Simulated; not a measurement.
# Nb2Na2S4, PBE with on-site exact exchange: a self-consistent calculation at fixed positions

Program: an electronic-structure code (development build), plane waves with its own PAW datasets. The cell is a known structure type with other elements put in, at an estimated volume. It was generated, and needn't be a real material.

## Input

Lengths are in Å, energies in eV and positions fractional. Keys for the starting density, mixing and convergence are left out.

```yaml
crystal:
  lattice:
    - [0.0, 6.01191257, 0.0]
    - [3.47098103, 0.0, 0.0]
    - [-1.73549051, 1.00198212, 6.86391946]
  symmetry: { detect: false, time_reversal: true }
  atoms:
    - { symbol: Nb, position: [0.0, 0.0, 0.0], spin: 1.0 }
    - { symbol: Nb, position: [0.5, 0.5, 0.0], spin: 1.0 }
    - { symbol: Na, position: [0.25, 0.25, 0.5] }
    - { symbol: Na, position: [0.75, 0.75, 0.5] }
    - { symbol: S, position: [0.363, 0.911, 0.822] }
    - { symbol: S, position: [0.863, 0.411, 0.822] }
    - { symbol: S, position: [0.137, 0.589, 0.178] }
    - { symbol: S, position: [0.637, 0.089, 0.178] }
kpoints:
  mp_grid: { grid: [3, 5, 3], shift: [0.0, 0.0, 0.5] }
magnetization:
  spin_polarized: true
scf:
  occupations: { method: fermi_dirac }
  lower_state_search: standard
hamiltonian:
  pseudopotentials: { kind: paw }
  xc: pbe
  hubbard:
    projectors: all-electron-ortho-atomic
    sites: [{ species: Nb, l: d, exx: { coeff: 0.29 } }]
basis:
  ecutwfc: 420
```

## Result

- Free energy: -15681.1247 eV per cell, -1960.1406 eV per atom (its zero depends on the PAW datasets)
- Energy extrapolated to zero smearing: -15681.0776 eV per cell
- Valence electrons: 68
- k-points at the start of the run: 23
- Spin: collinear
- Total spin moment of the cell: about 0.0 μB

Electrons near each atom are the smooth valence density's integral over a sphere (radii in Å: Nb 1.40, Na 1.40, S 1.32). The spheres may overlap, only waves up to 11 Å⁻¹ are summed, and the values aren't ionic charges. The spin moments are the program's own, from other spheres that don't overlap.

| Atom | Electrons | Spin moment, μB |
|---|---|---|
| Nb 1 | 11.87 | 0.65 |
| Nb 2 | 11.87 | -0.65 |
| Na 3 | 8.25 | 0.00 |
| Na 4 | 8.25 | 0.00 |
| S 5 | 5.81 | 0.01 |
| S 6 | 5.81 | -0.01 |
| S 7 | 5.81 | -0.01 |
| S 8 | 5.81 | 0.01 |

Long-wave Fourier components of the smooth valence density, as the integral over the cell of the density times exp(-iG·r), in electrons:

| h k l | d, Å | Re | Im |
|---|---|---|---|
| 0 0 1 | 6.864 | 15.0 | 0.00 |
| 0 0 2 | 3.432 | 21.0 | 0.00 |
| 1 1 0 | 2.974 | -1.34 | 0.00 |
| 1 -1 1 | 2.974 | -1.34 | 0.00 |
| 2 0 0 | 2.974 | -1.31 | 0.00 |
| 1 -1 0 | 2.885 | 16.4 | 0.00 |
| 1 1 -1 | 2.885 | 16.4 | 0.00 |
| 2 0 1 | 2.885 | 16.5 | 0.00 |
| 2 0 -1 | 2.596 | 30.4 | 0.00 |
| 1 1 1 | 2.596 | 30.5 | 0.00 |
| 1 -1 2 | 2.596 | 30.5 | 0.00 |
| 1 -1 -1 | 2.428 | -6.44 | 0.00 |
| 1 1 -2 | 2.428 | -6.44 | 0.00 |
| 2 0 2 | 2.428 | -6.31 | 0.00 |

This state isn't known to be the ground state.
